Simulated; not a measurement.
# BeSi, r2SCAN: a self-consistent calculation at fixed positions

Program: an electronic-structure code (development build), plane waves with its own PAW datasets. The cell is a known structure type with other elements put in, then strained and with its atoms displaced. It was generated, and needn't be a real material.

## Input

Lengths are in Å, energies in eV and positions fractional. Keys for the starting density, mixing and convergence are left out.

```yaml
crystal:
  lattice:
    - [0.026383, 2.208491, 2.293114]
    - [2.263477, 0.000751, 2.318745]
    - [2.258881, 2.229528, 0.005347]
  atoms:
    - { symbol: Be, position: [0.002569, 0.003718, 0.973382] }
    - { symbol: Si, position: [0.270666, 0.215293, 0.219512] }
kpoints:
  mp_grid: { grid: [7, 7, 7], shift: [0.5, 0.5, 0.5] }
magnetization:
  spin_polarized: false
scf:
  occupations: { method: fermi_dirac }
  lower_state_search: "off"
hamiltonian:
  pseudopotentials: { kind: paw }
  xc: r2scan
basis:
  ecutwfc: 500
```

## Result

- Free energy: -729.0799 eV per cell, -364.5399 eV per atom (its zero depends on the PAW datasets)
- Energy extrapolated to zero smearing: -729.0676 eV per cell
- Valence electrons: 6
- k-points at the start of the run: 172
- Spin: not polarised

Electrons near each atom are the smooth valence density's integral over a sphere (radii in Å: Be 1.31, Si 1.40). The spheres may overlap, only waves up to 11 Å⁻¹ are summed, and the values aren't ionic charges.

| Atom | Electrons |
|---|---|
| Be 1 | 3.04 |
| Si 2 | 3.84 |

Long-wave Fourier components of the smooth valence density, as its integral over the cell times exp(-iG·r), in electrons:

| h k l | d, Å | Re | Im |
|---|---|---|---|
| 1 1 1 | 2.617 | 0.28 | 0.66 |
| 0 1 0 | 2.615 | 0.65 | -0.68 |
| 0 0 1 | 2.610 | 0.59 | -0.56 |
| 1 0 0 | 2.577 | 0.36 | -0.59 |
| 1 1 0 | 2.303 | -0.06 | -0.04 |
| 0 1 1 | 2.248 | -0.01 | -0.10 |
| 1 0 1 | 2.219 | -0.03 | 0.03 |
| 1 2 1 | 1.620 | -0.22 | -0.09 |
| 0 1 -1 | 1.605 | -0.19 | 0.00 |
| 1 0 -1 | 1.598 | -0.25 | 0.07 |
| 2 1 1 | 1.591 | -0.30 | -0.04 |
| 1 1 2 | 1.587 | -0.24 | -0.11 |
| 1 -1 0 | 1.571 | -0.19 | 0.05 |
| 1 2 0 | 1.388 | -0.05 | -0.19 |

This state isn't known to be the ground state.
